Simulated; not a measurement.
# As4Bi2, a composed functional: a self-consistent calculation at fixed positions

Program: an electronic-structure code (development build), plane waves with its own PAW datasets. The cell is a known structure type with other elements put in, at an estimated volume. It was generated, and needn't be a real material.

## Input

Lengths are in Å, energies in eV and positions fractional. Keys for the starting density, mixing and convergence are left out.

```yaml
crystal:
  lattice:
    - [0.0, 3.684749, 0.0]
    - [5.096857, -1.842375, 0.0]
    - [-0.921945, 1.842375, -7.391167]
  atoms:
    - { symbol: As, position: [0.2069, 0.2541, 0.9743] }
    - { symbol: As, position: [0.9271, 0.7459, 0.0257] }
    - { symbol: Bi, position: [0.8444, 0.3844, 0.6956] }
    - { symbol: Bi, position: [0.1556, 0.6156, 0.3044] }
    - { symbol: As, position: [0.5828, 0.7968, 0.6072] }
    - { symbol: As, position: [0.3932, 0.2032, 0.3928] }
kpoints:
  mp_grid: { grid: [3, 2, 2], shift: [0, 0, 0] }
magnetization:
  spin_polarized: false
scf:
  occupations: { method: fermi_dirac }
hamiltonian:
  pseudopotentials: { kind: paw }
  xc:
    exchange: pbe
    correlation: pbe
    exx: { coeff: 0.322, omega: 0.26 }
basis:
  ecutwfc: 420
```

## Result

The hybrid ran on the mesh above. Its free energy and density were then corrected to a 5×4×3 mesh, by adding the change that a PBE run showed between the two meshes.

- Free energy: -44229.4586 eV per cell, -7371.5764 eV per atom (its zero depends on the PAW datasets)
- Valence electrons: 90
- k-points at the start of the run: 8
- Spin: not polarised

Electrons near each atom are the smooth valence density's integral over a sphere (radii in Å: As 1.40, Bi 1.40). The spheres may overlap, only waves up to 11 Å⁻¹ are summed, and the values aren't ionic charges.

| Atom | Electrons |
|---|---|
| As 1 | 13.87 |
| As 2 | 13.86 |
| Bi 3 | 12.83 |
| Bi 4 | 12.83 |
| As 5 | 13.87 |
| As 6 | 13.87 |

Long-wave Fourier components of the smooth valence density, as its integral over the cell times exp(-iG·r), in electrons:

| h k l | d, Å | Re | Im |
|---|---|---|---|
| 0 0 1 | 7.391 | -3.15 | 0.00 |
| 0 1 0 | 5.058 | -10.5 | 0.00 |
| 0 1 -1 | 4.438 | -3.58 | 0.00 |
| 0 1 1 | 3.952 | 1.47 | 0.00 |
| 0 0 2 | 3.696 | 11.6 | 0.00 |
| 1 0 0 | 3.403 | 4.64 | -6.96 |
| 1 -1 1 | 3.403 | 4.64 | -6.95 |
| 1 -1 0 | 3.340 | 4.11 | -6.08 |
| 1 0 1 | 3.340 | 4.09 | -6.07 |
| 0 1 -2 | 3.177 | -8.46 | 0.00 |
| 1 0 -1 | 2.891 | 37.3 | -2.56 |
| 1 -1 2 | 2.891 | 37.3 | -2.56 |
| 0 1 2 | 2.822 | 27.0 | 0.00 |
| 1 -1 -1 | 2.778 | 22.8 | -6.04 |

This state isn't known to be the ground state.
